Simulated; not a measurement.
# B4COCl6, r2SCAN: a self-consistent calculation at fixed positions

Program: an electronic-structure code (development build), plane waves with its own PAW datasets. The cell is strained, with displaced atoms. It was generated, and needn't be a real material.

## Input

Lengths are in Å, energies in eV and positions fractional. Keys for the starting density, mixing and convergence are left out.

```yaml
crystal:
  lattice:
    - [5.672185, 3.245682, 2.583621]
    - [-5.56942, 3.142618, 2.488244]
    - [-0.037874, -6.522204, 2.706378]
  atoms:
    - { symbol: B, position: [0.301093, 0.299779, 0.298484] }
    - { symbol: B, position: [0.309749, 0.324407, 0.066647] }
    - { symbol: B, position: [0.068717, 0.315628, 0.312873] }
    - { symbol: B, position: [0.316287, 0.061774, 0.321451] }
    - { symbol: C, position: [0.503983, 0.491707, 0.511045] }
    - { symbol: O, position: [0.63824, 0.633578, 0.645974] }
    - { symbol: Cl, position: [0.119782, 0.118146, 0.796179] }
    - { symbol: Cl, position: [0.792895, 0.108513, 0.107564] }
    - { symbol: Cl, position: [0.133058, 0.802493, 0.127664] }
    - { symbol: Cl, position: [0.537225, 0.532722, 0.085165] }
    - { symbol: Cl, position: [0.077197, 0.529655, 0.524588] }
    - { symbol: Cl, position: [0.525691, 0.066339, 0.53184] }
kpoints:
  mp_grid: { grid: [3, 3, 3], shift: [0.0, 0.5, 0.5] }
magnetization:
  spin_polarized: false
scf:
  occupations: { method: fermi_dirac }
  lower_state_search: "off"
hamiltonian:
  pseudopotentials: { kind: paw }
  xc: r2scan
basis:
  ecutwfc: 500
```

## Result

- Free energy: -7953.9573 eV per cell, -662.8298 eV per atom (its zero depends on the PAW datasets)
- Energy extrapolated to zero smearing: -7953.9573 eV per cell
- Valence electrons: 64
- k-points at the start of the run: 14
- Spin: not polarised

Electrons near each atom are the smooth valence density's integral over a sphere (radii in Å: B 1.15, C 1.06, O 0.95, Cl 1.28). The spheres may overlap, only waves up to 11 Å⁻¹ are summed, and the values aren't ionic charges.

| Atom | Electrons |
|---|---|
| B 1 | 3.68 |
| B 2 | 3.25 |
| B 3 | 3.16 |
| B 4 | 3.41 |
| C 5 | 5.34 |
| O 6 | 6.14 |
| Cl 7 | 6.31 |
| Cl 8 | 6.29 |
| Cl 9 | 6.41 |
| Cl 10 | 6.38 |
| Cl 11 | 6.36 |
| Cl 12 | 6.37 |

Long-wave Fourier components of the smooth valence density, as its integral over the cell times exp(-iG·r), in electrons:

| h k l | d, Å | Re | Im |
|---|---|---|---|
| 0 0 1 | 6.175 | -3.30 | -6.33 |
| 1 0 0 | 6.085 | -3.85 | -6.58 |
| 0 1 0 | 5.960 | -2.84 | -5.82 |
| 1 0 -1 | 5.656 | 9.32 | 0.77 |
| 1 -1 0 | 5.620 | 8.72 | 0.04 |
| 0 1 -1 | 5.565 | 8.45 | -0.14 |
| 1 -1 1 | 4.160 | 6.92 | 5.59 |
| 1 -1 -1 | 4.152 | 7.04 | -4.19 |
| 1 1 -1 | 4.055 | 6.79 | 4.34 |
| 1 0 1 | 3.646 | 1.10 | -0.19 |
| 0 1 1 | 3.617 | 2.61 | -0.76 |
| 1 1 0 | 3.566 | 1.77 | -1.40 |
| 1 0 -2 | 3.372 | -14.1 | -2.11 |
| 0 1 -2 | 3.354 | -13.7 | -2.59 |

This state isn't known to be the ground state.
